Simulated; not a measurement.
# F6Ga2, r2SCAN: a self-consistent calculation at fixed positions

Program: an electronic-structure code (development build), plane waves with its own PAW datasets. The cell is a known structure type with other elements put in, then strained and with its atoms displaced. It was generated, and needn't be a real material.

## Input

Lengths are in Å, energies in eV and positions fractional. Keys for the starting density, mixing and convergence are left out.

```yaml
crystal:
  lattice:
    - [2.38565, 3.356447, 0.031597]
    - [2.368318, -3.343837, -0.028117]
    - [-0.004336, -0.054148, -5.966882]
  atoms:
    - { symbol: F, position: [0.125114, 0.897446, 0.02676] }
    - { symbol: F, position: [0.883987, 0.126944, 0.539458] }
    - { symbol: F, position: [0.561861, 0.425892, 0.784918] }
    - { symbol: F, position: [0.437468, 0.559484, 0.296017] }
    - { symbol: F, position: [0.249811, 0.758681, 0.712473] }
    - { symbol: F, position: [0.764679, 0.244951, 0.195545] }
    - { symbol: Ga, position: [0.36074, 0.664573, 0.925249] }
    - { symbol: Ga, position: [0.673574, 0.352592, 0.418482] }
kpoints:
  mp_grid: { grid: [5, 5, 3], shift: [0.5, 0.0, 0.5] }
magnetization:
  spin_polarized: false
scf:
  occupations: { method: gaussian, width: 0.0265 }
  lower_state_search: "off"
hamiltonian:
  pseudopotentials: { kind: paw }
  xc: r2scan
basis:
  ecutwfc: 500
```

## Result

- Free energy: -12434.4712 eV per cell, -1554.3089 eV per atom (its zero depends on the PAW datasets)
- Energy extrapolated to zero smearing: -12434.4712 eV per cell
- Valence electrons: 68
- k-points at the start of the run: 38
- Spin: not polarised

Electrons near each atom are the smooth valence density's integral over a sphere (radii in Å: F 0.96, Ga 1.40). The spheres may overlap, only waves up to 11 Å⁻¹ are summed, and the values aren't ionic charges.

| Atom | Electrons |
|---|---|
| F 1 | 6.82 |
| F 2 | 6.87 |
| F 3 | 6.81 |
| F 4 | 6.85 |
| F 5 | 7.12 |
| F 6 | 7.02 |
| Ga 7 | 15.53 |
| Ga 8 | 15.71 |

Long-wave Fourier components of the smooth valence density, as its integral over the cell times exp(-iG·r), in electrons:

| h k l | d, Å | Re | Im |
|---|---|---|---|
| 0 0 1 | 5.966 | 0.58 | 0.45 |
| 1 0 0 | 3.887 | -12.7 | 0.87 |
| 0 1 0 | 3.868 | -12.4 | -0.65 |
| 1 -1 0 | 3.350 | -9.75 | 0.46 |
| 1 0 -1 | 3.274 | -13.7 | -16.0 |
| 0 1 1 | 3.259 | -10.6 | 17.5 |
| 1 0 1 | 3.239 | 11.3 | -17.6 |
| 0 1 -1 | 3.232 | 13.8 | 15.4 |
| 0 0 2 | 2.983 | 0.90 | 9.60 |
| 1 -1 -1 | 2.943 | 1.69 | 1.79 |
| 1 -1 1 | 2.899 | -1.03 | 1.78 |
| 1 0 -2 | 2.380 | 8.34 | 14.7 |
| 1 1 0 | 2.377 | 44.2 | -3.66 |
| 0 1 2 | 2.373 | 7.18 | -14.2 |

This state isn't known to be the ground state.
